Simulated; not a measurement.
# FeMnCu3Zn3, PBE: a self-consistent calculation at fixed positions

Program: an electronic-structure code (development build), plane waves with its own PAW datasets. The cell is a stack of two films. It was generated, and needn't be a real material.

## Input

Lengths are in Å, energies in eV and positions fractional. Keys for the starting density, mixing and convergence are left out.

```yaml
crystal:
  lattice:
    - [2.902464, 0.024095, -0.05459]
    - [-0.024095, -2.941869, -0.035093]
    - [-0.235377, 0.151312, 12.145802]
  atoms:
    - { symbol: Fe, position: [0.021345, 0.192607, 0.167643] }
    - { symbol: Mn, position: [0.455713, 0.71006, 0.043675] }
    - { symbol: Cu, position: [0.118877, 0.744442, 0.289966] }
    - { symbol: Cu, position: [0.209131, 0.733004, 0.556778] }
    - { symbol: Cu, position: [0.111219, 0.733432, 0.80469] }
    - { symbol: Zn, position: [0.568256, 0.282896, 0.410641] }
    - { symbol: Zn, position: [0.622171, 0.121337, 0.669644] }
    - { symbol: Zn, position: [0.60221, 0.165731, 0.891789] }
kpoints:
  mp_grid: { grid: [6, 6, 2], shift: [0.0, 0.0, 0.0] }
magnetization:
  spin_polarized: false
scf:
  occupations: { method: fermi_dirac }
  lower_state_search: "off"
hamiltonian:
  pseudopotentials: { kind: paw }
  xc: pbe
basis:
  ecutwfc: 420
```

## Result

- Free energy: -38207.4420 eV per cell, -4775.9302 eV per atom (its zero depends on the PAW datasets)
- Energy extrapolated to zero smearing: -38207.3389 eV per cell
- Valence electrons: 124
- k-points at the start of the run: 40
- Spin: not polarised

Electrons near each atom are the smooth valence density's integral over a sphere (radii in Å: Fe 1.40, Mn 1.40, Cu 1.40, Zn 1.40). The spheres may overlap, only waves up to 11 Å⁻¹ are summed, and the values aren't ionic charges.

| Atom | Electrons |
|---|---|
| Fe 1 | 16.10 |
| Mn 2 | 14.50 |
| Cu 3 | 19.15 |
| Cu 4 | 18.77 |
| Cu 5 | 18.99 |
| Zn 6 | 11.40 |
| Zn 7 | 11.69 |
| Zn 8 | 11.93 |

Long-wave Fourier components of the smooth valence density, as its integral over the cell times exp(-iG·r), in electrons:

| h k l | d, Å | Re | Im |
|---|---|---|---|
| 0 0 1 | 12.136 | -0.45 | -0.20 |
| 0 0 2 | 6.068 | -10.4 | -0.34 |
| 0 0 3 | 4.045 | -9.17 | 7.64 |
| 0 0 4 | 3.034 | -4.71 | -22.7 |
| 0 1 0 | 2.941 | 6.52 | 21.4 |
| 1 0 0 | 2.901 | 6.30 | -23.0 |
| 0 1 -1 | 2.875 | 8.17 | -8.36 |
| 1 0 -1 | 2.846 | 2.13 | 17.8 |
| 0 1 1 | 2.842 | -3.39 | 0.80 |
| 1 0 1 | 2.797 | -6.20 | -3.76 |
| 0 1 -2 | 2.673 | -5.38 | 3.41 |
| 1 0 -2 | 2.657 | -24.8 | 5.72 |
| 0 1 2 | 2.621 | -7.39 | -5.70 |
| 1 0 2 | 2.579 | -32.4 | 0.18 |

This state isn't known to be the ground state.
